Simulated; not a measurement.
# Os4S8, r2SCAN: a self-consistent calculation at fixed positions

Program: an electronic-structure code (development build), plane waves with its own PAW datasets. The cell is strained, with displaced atoms. It was generated, and needn't be a real material.

## Input

Lengths are in Å, energies in eV and positions fractional. Keys for the starting density, mixing and convergence are left out.

```yaml
crystal:
  lattice:
    - [5.634028, 0.016244, -0.022003]
    - [0.016244, 5.615278, -0.013694]
    - [-0.022003, -0.013694, 5.606909]
  atoms:
    - { symbol: Os, position: [0.000624, 0.010915, 0.989296] }
    - { symbol: Os, position: [0.512272, 0.986698, 0.512424] }
    - { symbol: Os, position: [0.493688, 0.504942, 0.010178] }
    - { symbol: Os, position: [0.011554, 0.487036, 0.500617] }
    - { symbol: S, position: [0.61773, 0.624342, 0.625713] }
    - { symbol: S, position: [0.883182, 0.377701, 0.123668] }
    - { symbol: S, position: [0.117332, 0.875246, 0.373371] }
    - { symbol: S, position: [0.386048, 0.128349, 0.883658] }
    - { symbol: S, position: [0.385194, 0.37976, 0.378973] }
    - { symbol: S, position: [0.11966, 0.601093, 0.8892] }
    - { symbol: S, position: [0.870778, 0.123612, 0.601417] }
    - { symbol: S, position: [0.637973, 0.86058, 0.132496] }
kpoints:
  mp_grid: { grid: [3, 3, 3], shift: [0.0, 0.5, 0.0] }
magnetization:
  spin_polarized: false
scf:
  occupations: { method: cold, width: 0.0116 }
  lower_state_search: "off"
hamiltonian:
  pseudopotentials: { kind: paw }
  xc: r2scan
basis:
  ecutwfc: 500
```

## Result

- Free energy: -52841.8834 eV per cell, -4403.4903 eV per atom (its zero depends on the PAW datasets)
- Energy extrapolated to zero smearing: -52841.8834 eV per cell
- Valence electrons: 112
- k-points at the start of the run: 14
- Spin: not polarised

Electrons near each atom are the smooth valence density's integral over a sphere (radii in Å: Os 1.40, S 1.32). The spheres may overlap, only waves up to 11 Å⁻¹ are summed, and the values aren't ionic charges.

| Atom | Electrons |
|---|---|
| Os 1 | 15.24 |
| Os 2 | 15.42 |
| Os 3 | 15.47 |
| Os 4 | 15.36 |
| S 5 | 5.73 |
| S 6 | 5.77 |
| S 7 | 5.61 |
| S 8 | 5.68 |
| S 9 | 5.73 |
| S 10 | 5.73 |
| S 11 | 5.83 |
| S 12 | 5.70 |

Long-wave Fourier components of the smooth valence density, as the integral over the cell of the density times exp(-iG·r), in electrons:

| h k l | d, Å | Re | Im |
|---|---|---|---|
| 1 0 0 | 5.634 | 0.06 | 0.18 |
| 0 1 0 | 5.615 | -0.95 | -0.62 |
| 0 0 1 | 5.607 | -0.16 | 0.10 |
| 1 0 -1 | 3.990 | 0.11 | -0.95 |
| 1 1 0 | 3.989 | -0.44 | -0.38 |
| 0 1 -1 | 3.977 | -1.27 | -2.40 |
| 1 -1 0 | 3.966 | 0.83 | 5.71 |
| 1 0 1 | 3.959 | 0.38 | -1.12 |
| 0 1 1 | 3.958 | -0.27 | 1.53 |
| 1 1 -1 | 3.264 | 30.0 | 0.79 |
| 1 -1 -1 | 3.241 | 30.9 | -0.86 |
| 1 1 1 | 3.236 | 30.0 | -1.61 |
| 1 -1 1 | 3.235 | 30.5 | -3.06 |
| 2 0 0 | 2.817 | 34.9 | -1.99 |

This state isn't known to be the ground state.
